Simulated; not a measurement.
# Ir3LaOs2, r2SCAN: a self-consistent calculation at fixed positions

Program: an electronic-structure code (development build), plane waves with its own PAW datasets. The cell is a known structure type with other elements put in, at an estimated volume. It was generated, and needn't be a real material.

## Input

Lengths are in Å, energies in eV and positions fractional. Keys for the starting density, mixing and convergence are left out.

```yaml
crystal:
  lattice:
    - [5.401777, 0.0, 0.0]
    - [-2.700888, 4.678079, 0.0]
    - [0.0, 0.0, 3.77585]
  atoms:
    - { symbol: Ir, position: [0.5, 0.0, 0.5] }
    - { symbol: Ir, position: [0.5, 0.5, 0.5] }
    - { symbol: Ir, position: [0.0, 0.5, 0.5] }
    - { symbol: La, position: [0.0, 0.0, 0.0] }
    - { symbol: Os, position: [0.3333, 0.6667, 0.0] }
    - { symbol: Os, position: [0.6666, 0.3333, 0.0] }
kpoints:
  mp_grid: { grid: [4, 4, 5], shift: [0.0, 0.0, 0.0] }
magnetization:
  spin_polarized: false
scf:
  occupations: { method: fermi_dirac, width: 0.0316 }
  lower_state_search: "off"
hamiltonian:
  pseudopotentials: { kind: paw }
  xc: r2scan
basis:
  ecutwfc: 500
```

## Result

- Free energy: -64903.2851 eV per cell, -10817.2142 eV per atom (its zero depends on the PAW datasets)
- Energy extrapolated to zero smearing: -64903.2665 eV per cell
- Valence electrons: 94
- k-points at the start of the run: 21
- Spin: not polarised

Electrons near each atom are the smooth valence density's integral over a sphere (radii in Å: Ir 1.40, La 1.40, Os 1.40). The spheres may overlap, only waves up to 11 Å⁻¹ are summed, and the values aren't ionic charges.

| Atom | Electrons |
|---|---|
| Ir 1 | 16.67 |
| Ir 2 | 16.67 |
| Ir 3 | 16.67 |
| La 4 | 8.36 |
| Os 5 | 15.63 |
| Os 6 | 15.63 |

Long-wave Fourier components of the smooth valence density, as its integral over the cell times exp(-iG·r), in electrons:

| h k l | d, Å | Re | Im |
|---|---|---|---|
| 0 1 0 | 4.678 | -19.0 | 0.00 |
| 1 0 0 | 4.678 | -19.0 | 0.00 |
| 1 -1 0 | 4.678 | -19.0 | 0.00 |
| 0 0 1 | 3.776 | -8.16 | 0.00 |
| 0 1 1 | 2.938 | 4.69 | 0.00 |
| 0 1 -1 | 2.938 | 4.69 | 0.00 |
| 1 0 1 | 2.938 | 4.68 | 0.00 |
| 1 0 -1 | 2.938 | 4.68 | 0.00 |
| 1 -1 1 | 2.938 | 4.68 | 0.00 |
| 1 -1 -1 | 2.938 | 4.68 | 0.00 |
| 1 1 0 | 2.701 | 10.4 | 0.01 |
| 1 -2 0 | 2.701 | 10.4 | 0.01 |
| 2 -1 0 | 2.701 | 10.4 | 0.01 |
| 0 2 0 | 2.339 | 17.7 | 0.00 |

This state isn't known to be the ground state.
